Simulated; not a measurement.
# Ba2Bi2F6, a composed functional: a self-consistent calculation at fixed positions

Program: an electronic-structure code (development build), plane waves with its own PAW datasets. The cell is a known structure type with other elements put in, then strained and with its atoms displaced. It was generated, and needn't be a real material.

## Input

Lengths are in Å, energies in eV and positions fractional. Keys for the starting density, mixing and convergence are left out.

```yaml
crystal:
  lattice:
    - [3.100993, 3.236499, 4.470493]
    - [3.089707, -3.184456, 4.441651]
    - [3.198151, 3.19584, -4.48595]
  atoms:
    - { symbol: Ba, position: [0.242493, 0.507793, 0.258063] }
    - { symbol: Ba, position: [0.756527, 0.49803, 0.736742] }
    - { symbol: Bi, position: [0.996121, 0.014497, 0.998502] }
    - { symbol: Bi, position: [0.522289, 0.976921, 0.49809] }
    - { symbol: F, position: [0.263197, 0.057423, 0.808538] }
    - { symbol: F, position: [0.740092, 0.945831, 0.199328] }
    - { symbol: F, position: [0.225877, 0.01746, 0.303291] }
    - { symbol: F, position: [0.298209, 0.480835, 0.705014] }
    - { symbol: F, position: [0.761765, 0.993394, 0.699254] }
    - { symbol: F, position: [0.700578, 0.532963, 0.306417] }
kpoints:
  mp_grid: { grid: [4, 4, 4], shift: [0.0, 0.5, 0.0] }
magnetization:
  spin_polarized: false
scf:
  occupations: { method: cold, width: 0.022 }
  lower_state_search: "off"
hamiltonian:
  pseudopotentials: { kind: paw }
  xc: { exchange: { slater: 0.46, pbe: 0.54 }, correlation: pbe }
basis:
  ecutwfc: 420
```

## Result

- Free energy: -40886.7524 eV per cell, -4088.6752 eV per atom (its zero depends on the PAW datasets)
- Energy extrapolated to zero smearing: -40886.7523 eV per cell
- Valence electrons: 92
- k-points at the start of the run: 32
- Spin: not polarised

Electrons near each atom are the smooth valence density's integral over a sphere (radii in Å: Ba 1.40, Bi 1.40, F 0.96). The spheres may overlap, only waves up to 11 Å⁻¹ are summed, and the values aren't ionic charges.

| Atom | Electrons |
|---|---|
| Ba 1 | 7.34 |
| Ba 2 | 7.34 |
| Bi 3 | 12.88 |
| Bi 4 | 13.19 |
| F 5 | 6.70 |
| F 6 | 6.68 |
| F 7 | 6.68 |
| F 8 | 6.67 |
| F 9 | 6.75 |
| F 10 | 6.75 |

Long-wave Fourier components of the smooth valence density, as its integral over the cell times exp(-iG·r), in electrons:

| h k l | d, Å | Re | Im |
|---|---|---|---|
| 1 0 0 | 5.241 | -2.51 | 1.91 |
| 0 1 -1 | 5.196 | -0.67 | -2.60 |
| 0 0 1 | 5.189 | -4.55 | 0.03 |
| 1 1 0 | 5.103 | -3.02 | -0.79 |
| 1 0 1 | 4.500 | 21.8 | -2.36 |
| 0 1 0 | 4.484 | 21.9 | 0.72 |
| 1 1 -1 | 4.478 | 20.7 | -0.50 |
| 1 -1 1 | 3.210 | 13.1 | -2.01 |
| 1 0 -1 | 3.199 | 14.6 | -1.19 |
| 0 1 -2 | 3.184 | 14.1 | -0.31 |
| 2 1 0 | 3.164 | 13.2 | -2.10 |
| 1 1 1 | 3.143 | 10.3 | 0.19 |
| 1 2 -1 | 3.139 | 13.5 | -0.26 |
| 1 -1 0 | 2.733 | 9.22 | 3.13 |

This state isn't known to be the ground state.
